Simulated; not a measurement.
# YbSi2, PBE: a self-consistent calculation at fixed positions

Program: an electronic-structure code (development build), plane waves with its own PAW datasets. The cell is strained, with displaced atoms. It was generated, and needn't be a real material.

## Input

Lengths are in Å, energies in eV and positions fractional. Keys for the starting density, mixing and convergence are left out.

```yaml
crystal:
  lattice:
    - [1.981073, 3.223926, 0.06009]
    - [-1.856146, 3.151799, 0.007826]
    - [0.056796, 0.042612, 4.014659]
  atoms:
    - { symbol: Yb, position: [0.980396, 0.999793, 0.001198] }
    - { symbol: Si, position: [0.33653, 0.337288, 0.508941] }
    - { symbol: Si, position: [0.646184, 0.695396, 0.494178] }
kpoints:
  mp_grid: { grid: [5, 6, 5], shift: [0.5, 0.5, 0.0] }
magnetization:
  spin_polarized: false
scf:
  occupations: { method: fermi_dirac }
  lower_state_search: "off"
hamiltonian:
  pseudopotentials: { kind: paw }
  xc: pbe
basis:
  ecutwfc: 420
```

## Result

- Free energy: -15067.2966 eV per cell, -5022.4322 eV per atom (its zero depends on the PAW datasets)
- Energy extrapolated to zero smearing: -15067.2756 eV per cell
- Valence electrons: 32
- k-points at the start of the run: 75
- Spin: not polarised

Electrons near each atom are the smooth valence density's integral over a sphere (radii in Å: Yb 1.40, Si 1.40). The spheres may overlap, only waves up to 11 Å⁻¹ are summed, and the values aren't ionic charges.

| Atom | Electrons |
|---|---|
| Yb 1 | 22.27 |
| Si 2 | 4.10 |
| Si 3 | 4.11 |

Long-wave Fourier components of the smooth valence density, as its integral over the cell times exp(-iG·r), in electrons:

| h k l | d, Å | Re | Im |
|---|---|---|---|
| 0 0 1 | 4.013 | 15.0 | -0.10 |
| 1 0 0 | 3.341 | 15.7 | 2.06 |
| 0 1 0 | 3.231 | 16.0 | 0.15 |
| 1 1 0 | 3.186 | 15.5 | 2.19 |
| 1 0 1 | 2.612 | 15.8 | 1.77 |
| 0 1 -1 | 2.532 | 15.1 | 0.09 |
| 1 0 -1 | 2.526 | 15.1 | 1.94 |
| 1 1 1 | 2.520 | 15.0 | 1.67 |
| 0 1 1 | 2.502 | 15.0 | -0.15 |
| 1 1 -1 | 2.470 | 14.8 | 1.86 |
| 0 0 2 | 2.006 | 12.0 | -0.18 |
| 1 -1 0 | 1.917 | 11.1 | 1.36 |
| 2 1 0 | 1.888 | 10.6 | 2.72 |
| 1 2 0 | 1.829 | 10.3 | 1.38 |

This state isn't known to be the ground state.
